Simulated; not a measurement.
# Mg2Mo2N4, r2SCAN: a self-consistent calculation at fixed positions

Program: an electronic-structure code (development build), plane waves with its own PAW datasets. The cell is strained, with displaced atoms. It was generated, and needn't be a real material.

## Input

Lengths are in Å, energies in eV and positions fractional. Keys for the starting density, mixing and convergence are left out.

```yaml
crystal:
  lattice:
    - [2.910674, 0.003561, 0.003125]
    - [-1.452248, 2.523886, -0.000688]
    - [0.011327, 0.003662, 10.678639]
  atoms:
    - { symbol: Mg, position: [0.043079, 0.038482, 0.988101] }
    - { symbol: Mg, position: [0.957366, 0.009954, 0.501867] }
    - { symbol: Mo, position: [0.326686, 0.661619, 0.747043] }
    - { symbol: Mo, position: [0.632598, 0.292912, 0.254533] }
    - { symbol: "N", position: [0.402681, 0.720989, 0.142829] }
    - { symbol: "N", position: [0.641704, 0.351184, 0.660971] }
    - { symbol: "N", position: [0.371728, 0.695839, 0.342477] }
    - { symbol: "N", position: [0.703214, 0.379889, 0.85909] }
kpoints:
  mp_grid: { grid: [7, 7, 2], shift: [0.0, 0.0, 0.0] }
magnetization:
  spin_polarized: false
scf:
  occupations: { method: fermi_dirac }
  lower_state_search: "off"
hamiltonian:
  pseudopotentials: { kind: paw }
  xc: r2scan
basis:
  ecutwfc: 500
```

## Result

- Free energy: -15329.8153 eV per cell, -1916.2269 eV per atom (its zero depends on the PAW datasets)
- Energy extrapolated to zero smearing: -15329.7990 eV per cell
- Valence electrons: 68
- k-points at the start of the run: 50
- Spin: not polarised

Electrons near each atom are the smooth valence density's integral over a sphere (radii in Å: Mg 1.40, Mo 1.40, N 1.02). The spheres may overlap, only waves up to 11 Å⁻¹ are summed, and the values aren't ionic charges.

| Atom | Electrons |
|---|---|
| Mg 1 | 9.39 |
| Mg 2 | 9.16 |
| Mo 3 | 14.08 |
| Mo 4 | 14.14 |
| N 5 | 5.14 |
| N 6 | 5.38 |
| N 7 | 5.39 |
| N 8 | 5.18 |

Long-wave Fourier components of the smooth valence density, as the integral over the cell of the density times exp(-iG·r), in electrons:

| h k l | d, Å | Re | Im |
|---|---|---|---|
| 0 0 1 | 10.679 | 0.24 | 0.84 |
| 0 0 2 | 5.339 | -11.0 | 1.41 |
| 0 0 3 | 3.559 | 1.83 | 1.82 |
| 0 0 4 | 2.670 | 16.6 | 1.73 |
| 0 1 0 | 2.526 | 2.42 | -1.36 |
| 1 0 0 | 2.525 | -1.77 | 0.40 |
| 1 -1 0 | 2.519 | 1.52 | 1.85 |
| 0 1 1 | 2.458 | -3.25 | -3.74 |
| 1 0 1 | 2.458 | 3.25 | 0.32 |
| 0 1 -1 | 2.458 | 2.71 | 2.09 |
| 1 0 -1 | 2.456 | -2.75 | -5.90 |
| 1 -1 1 | 2.453 | -1.81 | -1.07 |
| 1 -1 -1 | 2.451 | 1.91 | -3.29 |
| 1 0 2 | 2.284 | 19.6 | 2.32 |

This state isn't known to be the ground state.
